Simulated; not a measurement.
# Ba15O16, PBE +U: a self-consistent calculation at fixed positions

Program: an electronic-structure code (development build), plane waves with its own PAW datasets. The cell is a crystal's, with a point defect. It was generated, and needn't be a real material.

## Input

Lengths are in Å, energies in eV and positions fractional. Keys for the starting density, mixing and convergence are left out.

```yaml
crystal:
  lattice:
    - [-5.57417057, 5.57417057, 5.57417057]
    - [5.57417057, -5.57417057, 5.57417057]
    - [5.57417057, 5.57417057, -5.57417057]
  atoms:
    - { symbol: Ba, position: [0.000287864, 0.258567194, 0.741720671] }
    - { symbol: Ba, position: [0.0, 0.5, 0.5] }
    - { symbol: Ba, position: [0.0, 0.75, 0.25] }
    - { symbol: Ba, position: [0.249730291, 0.991185478, 0.741455188] }
    - { symbol: Ba, position: [0.25, 0.25, 0.5] }
    - { symbol: Ba, position: [0.249730291, 0.508275103, 0.258544812] }
    - { symbol: Ba, position: [0.25, 0.75, 0.0] }
    - { symbol: Ba, position: [0.491450932, 0.0, 0.491450932] }
    - { symbol: Ba, position: [0.508275103, 0.249730291, 0.258544812] }
    - { symbol: Ba, position: [0.508549068, 0.508549068, 0.0] }
    - { symbol: Ba, position: [0.491724897, 0.741455188, 0.750269709] }
    - { symbol: Ba, position: [0.75, 0.0, 0.25] }
    - { symbol: Ba, position: [0.750269709, 0.258544812, 0.008814522] }
    - { symbol: Ba, position: [0.75, 0.5, 0.75] }
    - { symbol: Ba, position: [0.750269709, 0.741455188, 0.491724897] }
    - { symbol: O, position: [0.5, 0.5, 0.5] }
    - { symbol: O, position: [0.5, 0.75, 0.25] }
    - { symbol: O, position: [0.5, 0.0, 0.0] }
    - { symbol: O, position: [0.5, 0.25, 0.75] }
    - { symbol: O, position: [0.75, 0.5, 0.25] }
    - { symbol: O, position: [0.742108977, 0.742108977, 0.0] }
    - { symbol: O, position: [0.742108977, 0.0, 0.742108977], spin: 1.0 }
    - { symbol: O, position: [0.75, 0.25, 0.5] }
    - { symbol: O, position: [0.0, 0.5, 0.0] }
    - { symbol: O, position: [0.0, 0.742108977, 0.742108977] }
    - { symbol: O, position: [0.0, 0.0, 0.5] }
    - { symbol: O, position: [0.0, 0.257891023, 0.257891023] }
    - { symbol: O, position: [0.25, 0.5, 0.75] }
    - { symbol: O, position: [0.25, 0.75, 0.5] }
    - { symbol: O, position: [0.257891023, 0.0, 0.257891023] }
    - { symbol: O, position: [0.257891023, 0.257891023, 0.0], spin: 1.0 }
kpoints:
  mp_grid: { grid: [3, 3, 3], shift: [0.5, 0.5, 0.5] }
magnetization:
  spin_polarized: true
scf:
  occupations: { method: fermi_dirac, width: 0.053 }
hamiltonian:
  pseudopotentials: { kind: paw }
  xc: pbe
  hubbard:
    projectors: all-electron-ortho-atomic
    sites: [{ species: O, l: p, u_eff: 5.93 }]
basis:
  ecutwfc: 420
```

## Result

- Free energy: -98333.9551 eV per cell, -3172.0631 eV per atom (its zero depends on the PAW datasets)
- Energy extrapolated to zero smearing: -98333.9551 eV per cell
- Valence electrons: 246
- k-points at the start of the run: 10
- Spin: collinear

Electrons near each atom are the smooth valence density's integral over a sphere (radii in Å: Ba 1.40, O 0.95). The spheres may overlap, only waves up to 11 Å⁻¹ are summed, and the values aren't ionic charges. The spin moments are the program's own, from other spheres that don't overlap.

| Atom | Electrons | Spin moment, μB |
|---|---|---|
| Ba 1 | 7.38 | 0.00 |
| Ba 2 | 7.41 | 0.00 |
| Ba 3 | 7.38 | 0.00 |
| Ba 4 | 7.38 | 0.00 |
| Ba 5 | 7.38 | 0.00 |
| Ba 6 | 7.38 | 0.00 |
| Ba 7 | 7.38 | 0.00 |
| Ba 8 | 7.40 | 0.01 |
| Ba 9 | 7.38 | 0.00 |
| Ba 10 | 7.40 | 0.01 |
| Ba 11 | 7.38 | 0.00 |
| Ba 12 | 7.38 | 0.00 |
| Ba 13 | 7.38 | 0.00 |
| Ba 14 | 7.38 | 0.00 |
| Ba 15 | 7.38 | 0.00 |
| O 16 | 5.66 | 0.00 |
| O 17 | 5.66 | 0.00 |
| O 18 | 5.66 | 0.00 |
| O 19 | 5.66 | 0.00 |
| O 20 | 5.68 | 0.00 |
| O 21 | 5.64 | 0.02 |
| O 22 | 5.42 | 0.91 |
| O 23 | 5.68 | 0.00 |
| O 24 | 5.66 | 0.00 |
| O 25 | 5.63 | 0.01 |
| O 26 | 5.66 | 0.00 |
| O 27 | 5.63 | 0.01 |
| O 28 | 5.68 | 0.00 |
| O 29 | 5.68 | 0.00 |
| O 30 | 5.64 | 0.02 |
| O 31 | 5.42 | 0.91 |

Long-wave Fourier components of the smooth valence density, as its integral over the cell times exp(-iG·r), in electrons:

| h k l | d, Å | Re | Im |
|---|---|---|---|
| 1 0 0 | 7.883 | -9.09 | -0.01 |
| 0 0 1 | 7.883 | -11.2 | -1.60 |
| 0 1 0 | 7.883 | -11.2 | 1.60 |
| 0 1 -1 | 7.883 | -9.09 | 3.21 |
| 1 0 -1 | 7.883 | -11.2 | 1.60 |
| 1 -1 0 | 7.883 | -11.2 | -1.60 |
| 1 1 -1 | 5.574 | -6.64 | -0.80 |
| 1 -1 1 | 5.574 | -6.64 | 0.82 |
| 1 -1 -1 | 5.574 | -7.43 | 0.00 |
| 0 1 1 | 4.551 | -6.95 | -0.01 |
| 0 1 -2 | 4.551 | -5.47 | 0.57 |
| 0 2 -1 | 4.551 | -5.46 | 0.57 |
| 1 0 1 | 4.551 | -5.47 | 1.88 |
| 1 1 0 | 4.551 | -5.50 | -1.88 |

This state isn't known to be the ground state.
